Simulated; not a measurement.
# HY2C, PBE: a self-consistent calculation at fixed positions

Program: an electronic-structure code (development build), plane waves with its own PAW datasets. The cell is a crystal's, with a point defect. It was generated, and needn't be a real material.

## Input

Lengths are in Å, energies in eV and positions fractional. Keys for the starting density, mixing and convergence are left out.

```yaml
crystal:
  lattice:
    - [1.744, 3.085859, -0.016601]
    - [-1.85093, 3.147595, -0.028722]
    - [0.019885, -0.04293, 6.065032]
  atoms:
    - { symbol: H, position: [0.663968, 0.655434, 0.404967] }
    - { symbol: "Y", position: [0.30394, 0.308545, 0.203029] }
    - { symbol: "Y", position: [0.658764, 0.639521, 0.767391] }
    - { symbol: C, position: [0.986688, 0.017697, 0.011414] }
kpoints:
  mp_grid: { grid: [6, 6, 3], shift: [0.5, 0.0, 0.5] }
magnetization:
  spin_polarized: false
scf:
  occupations: { method: fermi_dirac }
  lower_state_search: "off"
hamiltonian:
  pseudopotentials: { kind: paw }
  xc: pbe
basis:
  ecutwfc: 420
```

## Result

- Free energy: -7965.5010 eV per cell, -1991.3753 eV per atom (its zero depends on the PAW datasets)
- Energy extrapolated to zero smearing: -7965.4583 eV per cell
- Valence electrons: 27
- k-points at the start of the run: 54
- Spin: not polarised

Electrons near each atom are the smooth valence density's integral over a sphere (radii in Å: H 0.66, Y 1.40, C 1.06). The spheres may overlap, only waves up to 11 Å⁻¹ are summed, and the values aren't ionic charges.

| Atom | Electrons |
|---|---|
| H 1 | 0.66 |
| Y 2 | 9.10 |
| Y 3 | 8.97 |
| C 4 | 3.74 |

Long-wave Fourier components of the smooth valence density, as its integral over the cell times exp(-iG·r), in electrons:

| h k l | d, Å | Re | Im |
|---|---|---|---|
| 0 0 1 | 6.064 | 6.52 | -0.51 |
| 0 1 0 | 3.160 | -3.38 | -0.56 |
| 1 1 0 | 3.115 | -3.53 | -2.50 |
| 1 0 0 | 3.068 | -2.57 | 0.35 |
| 0 0 2 | 3.032 | -6.85 | -1.41 |
| 0 1 -1 | 2.817 | 9.58 | -0.39 |
| 0 1 1 | 2.788 | -6.01 | -3.03 |
| 1 1 -1 | 2.787 | -5.99 | -1.21 |
| 1 1 1 | 2.755 | 8.38 | 2.91 |
| 1 0 -1 | 2.739 | 9.64 | -0.23 |
| 1 0 1 | 2.736 | -6.15 | -2.22 |
| 0 1 -2 | 2.202 | 7.28 | 0.39 |
| 1 1 -2 | 2.188 | 2.16 | 0.28 |
| 0 1 2 | 2.174 | 1.70 | -0.17 |

This state isn't known to be the ground state.
